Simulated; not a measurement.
# Pt4Sn4Hf4, a composed functional: a self-consistent calculation at fixed positions

Program: an electronic-structure code (development build), plane waves with its own PAW datasets. The cell is a slab in vacuum. It was generated, and needn't be a real material.

## Input

Lengths are in Å, energies in eV and positions fractional. Keys for the starting density, mixing and convergence are left out.

```yaml
crystal:
  lattice:
    - [4.569338, 0.0, 0.0]
    - [-2.208855, -3.897121, 0.0]
    - [0.0, 0.0, 29.36498262]
  atoms:
    - { symbol: Pt, position: [0.266395, 0.757568, 0.35174649] }
    - { symbol: Pt, position: [0.971072, 0.111329, 0.46941669] }
    - { symbol: Pt, position: [0.62109, 0.444958, 0.5886778] }
    - { symbol: Pt, position: [0.317618, 0.811439, 0.71053959] }
    - { symbol: Sn, position: [0.939289, 0.088241, 0.28946041] }
    - { symbol: Sn, position: [0.596, 0.438792, 0.40907167] }
    - { symbol: Sn, position: [0.288859, 0.765668, 0.52796303] }
    - { symbol: Sn, position: [0.981876, 0.131504, 0.64796657] }
    - { symbol: Hf, position: [0.572449, 0.410264, 0.31790507] }
    - { symbol: Hf, position: [0.277502, 0.775175, 0.43837572] }
    - { symbol: Hf, position: [0.985765, 0.140781, 0.56043074] }
    - { symbol: Hf, position: [0.640364, 0.457349, 0.68024903] }
kpoints:
  mp_grid: { grid: [5, 5, 1], shift: [0.0, 0.0, 0.0] }
magnetization:
  spin_polarized: false
scf:
  occupations: { method: cold, width: 0.0535 }
  lower_state_search: "off"
hamiltonian:
  pseudopotentials: { kind: paw }
  xc: { exchange: r2scan, correlation: pbe }
efield:
  axis: 3
  dipole_correction: true
basis:
  ecutwfc: 500
```

## Result

- Free energy: -137214.6567 eV per cell, -11434.5547 eV per atom (its zero depends on the PAW datasets)
- Energy extrapolated to zero smearing: -137214.6546 eV per cell
- Valence electrons: 232
- k-points at the start of the run: 13
- Spin: not polarised

Electrons near each atom are the smooth valence density's integral over a sphere (radii in Å: Pt 1.40, Sn 1.40, Hf 1.40). The spheres may overlap, only waves up to 11 Å⁻¹ are summed, and the values aren't ionic charges.

| Atom | Electrons |
|---|---|
| Pt 1 | 17.10 |
| Pt 2 | 17.08 |
| Pt 3 | 17.10 |
| Pt 4 | 16.96 |
| Sn 5 | 12.44 |
| Sn 6 | 12.53 |
| Sn 7 | 12.52 |
| Sn 8 | 12.55 |
| Hf 9 | 24.12 |
| Hf 10 | 24.32 |
| Hf 11 | 24.29 |
| Hf 12 | 24.03 |

Long-wave Fourier components of the smooth valence density, as its integral over the cell times exp(-iG·r), in electrons:

| h k l | d, Å | Re | Im |
|---|---|---|---|
| 0 0 1 | 29.365 | -155 | 1.30 |
| 0 0 2 | 14.682 | 9.76 | 0.30 |
| 0 0 3 | 9.788 | 54.3 | -2.27 |
| 0 0 4 | 7.341 | -11.1 | 0.66 |
| 0 0 5 | 5.873 | -37.3 | 2.59 |
| 0 0 6 | 4.894 | 12.3 | -1.53 |
| 0 0 7 | 4.195 | 52.2 | -4.60 |
| 1 0 0 | 3.975 | -9.15 | -6.88 |
| 1 0 1 | 3.939 | -14.0 | 15.2 |
| 1 0 -1 | 3.939 | 6.09 | 5.61 |
| 1 -1 0 | 3.908 | 5.11 | -9.57 |
| 0 1 0 | 3.897 | -10.0 | -5.58 |
| 1 -1 1 | 3.874 | -1.88 | 0.57 |
| 1 -1 -1 | 3.874 | -1.59 | -5.81 |

This state isn't known to be the ground state.
